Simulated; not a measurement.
# SbS4Cu3, PBE0: a self-consistent calculation at fixed positions

Program: an electronic-structure code (development build), plane waves with its own PAW datasets. The cell is strained, with displaced atoms. It was generated, and needn't be a real material.

## Input

Lengths are in Å, energies in eV and positions fractional. Keys for the starting density, mixing and convergence are left out.

```yaml
crystal:
  lattice:
    - [-0.056085, 5.40886, 0.015099]
    - [5.36693, -0.056085, -0.029529]
    - [2.684952, 2.661289, -5.417391]
  atoms:
    - { symbol: Sb, position: [0.997269, 0.009088, 0.998729] }
    - { symbol: S, position: [0.37311, 0.369654, 0.749854] }
    - { symbol: S, position: [0.616221, 0.123001, 0.257951] }
    - { symbol: S, position: [0.876293, 0.875693, 0.741558] }
    - { symbol: S, position: [0.135738, 0.626324, 0.246231] }
    - { symbol: Cu, position: [0.758936, 0.245564, 0.497872] }
    - { symbol: Cu, position: [0.262193, 0.754395, 0.498542] }
    - { symbol: Cu, position: [0.517274, 0.502969, 0.994271] }
kpoints:
  mp_grid: { grid: [2, 2, 2], shift: [0, 0, 0] }
magnetization:
  spin_polarized: false
scf:
  occupations: { method: fermi_dirac }
hamiltonian:
  pseudopotentials: { kind: paw }
  xc: pbe0
basis:
  ecutwfc: 420
```

## Result

The hybrid ran on the mesh above. Its free energy and density were then corrected to a 4×4×4 mesh, by adding the change that a PBE run showed between the two meshes.

- Free energy: -29974.0807 eV per cell, -3746.7601 eV per atom (its zero depends on the PAW datasets)
- Valence electrons: 96
- k-points at the start of the run: 8
- Spin: not polarised

Electrons near each atom are the smooth valence density's integral over a sphere (radii in Å: Sb 1.40, S 1.32, Cu 1.40). The spheres may overlap, only waves up to 11 Å⁻¹ are summed, and the values aren't ionic charges.

| Atom | Electrons |
|---|---|
| Sb 1 | 13.28 |
| S 2 | 5.51 |
| S 3 | 5.49 |
| S 4 | 5.48 |
| S 5 | 5.43 |
| Cu 6 | 18.73 |
| Cu 7 | 18.77 |
| Cu 8 | 18.71 |

Long-wave Fourier components of the smooth valence density, as its integral over the cell times exp(-iG·r), in electrons:

| h k l | d, Å | Re | Im |
|---|---|---|---|
| 0 0 1 | 5.410 | -5.51 | 0.33 |
| 1 0 0 | 4.848 | -5.89 | 1.60 |
| 0 1 1 | 4.828 | -6.55 | -0.74 |
| 1 0 1 | 4.827 | -5.12 | 1.53 |
| 0 1 0 | 4.787 | -4.23 | -0.38 |
| 1 -1 0 | 3.849 | -5.81 | 1.43 |
| 1 1 1 | 3.770 | -5.81 | -0.47 |
| 1 -1 -1 | 3.154 | 53.5 | -15.0 |
| 1 -1 1 | 3.119 | 53.6 | 9.48 |
| 1 1 2 | 3.099 | 53.6 | -13.4 |
| 1 1 0 | 3.087 | 53.1 | 6.75 |
| 0 1 2 | 3.009 | -4.70 | -1.01 |
| 1 0 -1 | 3.008 | -5.43 | 1.69 |
| 1 0 2 | 2.993 | -6.31 | 0.66 |

This state isn't known to be the ground state.
